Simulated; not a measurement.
# Sc4Sb4, a composed functional: a self-consistent calculation at fixed positions

Program: an electronic-structure code (development build), plane waves with its own PAW datasets. The cell is strained, with displaced atoms. It was generated, and needn't be a real material.

## Input

Lengths are in Å, energies in eV and positions fractional. Keys for the starting density, mixing and convergence are left out.

```yaml
crystal:
  lattice:
    - [-5.957068, 3.006046, 2.980751]
    - [2.991843, -2.990168, 5.972242]
    - [2.986634, 3.009817, 0.012429]
  atoms:
    - { symbol: Sc, position: [0.038474, 0.028018, 0.981572] }
    - { symbol: Sc, position: [0.033033, 0.527707, 0.471952] }
    - { symbol: Sc, position: [0.524867, 0.746151, 0.28924] }
    - { symbol: Sc, position: [0.51814, 0.303837, 0.757572] }
    - { symbol: Sb, position: [0.259522, 0.367687, 0.168092] }
    - { symbol: Sb, position: [0.255935, 0.901957, 0.699868] }
    - { symbol: Sb, position: [0.776966, 0.112088, 0.404788] }
    - { symbol: Sb, position: [0.762764, 0.655636, 0.882775] }
kpoints:
  mp_grid: { grid: [3, 3, 5], shift: [0.0, 0.0, 0.5] }
magnetization:
  spin_polarized: false
scf:
  occupations: { method: fermi_dirac }
  lower_state_search: "off"
hamiltonian:
  pseudopotentials: { kind: paw }
  xc: { exchange: r2scan, correlation: pbe }
basis:
  ecutwfc: 500
```

## Result

- Free energy: -34564.5331 eV per cell, -4320.5666 eV per atom (its zero depends on the PAW datasets)
- Energy extrapolated to zero smearing: -34564.5145 eV per cell
- Valence electrons: 104
- k-points at the start of the run: 23
- Spin: not polarised

Electrons near each atom are the smooth valence density's integral over a sphere (radii in Å: Sc 1.40, Sb 1.40). The spheres may overlap, only waves up to 11 Å⁻¹ are summed, and the values aren't ionic charges.

| Atom | Electrons |
|---|---|
| Sc 1 | 9.60 |
| Sc 2 | 9.30 |
| Sc 3 | 9.35 |
| Sc 4 | 9.33 |
| Sb 5 | 13.42 |
| Sb 6 | 13.33 |
| Sb 7 | 13.23 |
| Sb 8 | 13.35 |

Long-wave Fourier components of the smooth valence density, as the integral over the cell of the density times exp(-iG·r), in electrons:

| h k l | d, Å | Re | Im |
|---|---|---|---|
| 0 1 0 | 7.205 | 1.31 | 0.80 |
| 1 0 0 | 6.905 | 1.75 | -1.86 |
| 1 -1 0 | 5.489 | 9.17 | 0.70 |
| 1 1 0 | 4.598 | -0.49 | -0.72 |
| 0 0 1 | 4.064 | -0.34 | 1.87 |
| 1 0 -1 | 4.042 | 0.64 | -2.41 |
| 0 1 -1 | 3.618 | 4.90 | -3.97 |
| 1 -1 -1 | 3.608 | -6.52 | -7.02 |
| 0 2 0 | 3.603 | 1.05 | -0.51 |
| 0 1 1 | 3.467 | -10.3 | 7.15 |
| 2 0 0 | 3.452 | -13.2 | -2.97 |
| 1 -2 0 | 3.452 | -11.9 | 2.87 |
| 1 1 -1 | 3.448 | -13.8 | -13.2 |
| 2 -1 0 | 3.351 | -7.42 | 1.78 |

This state isn't known to be the ground state.
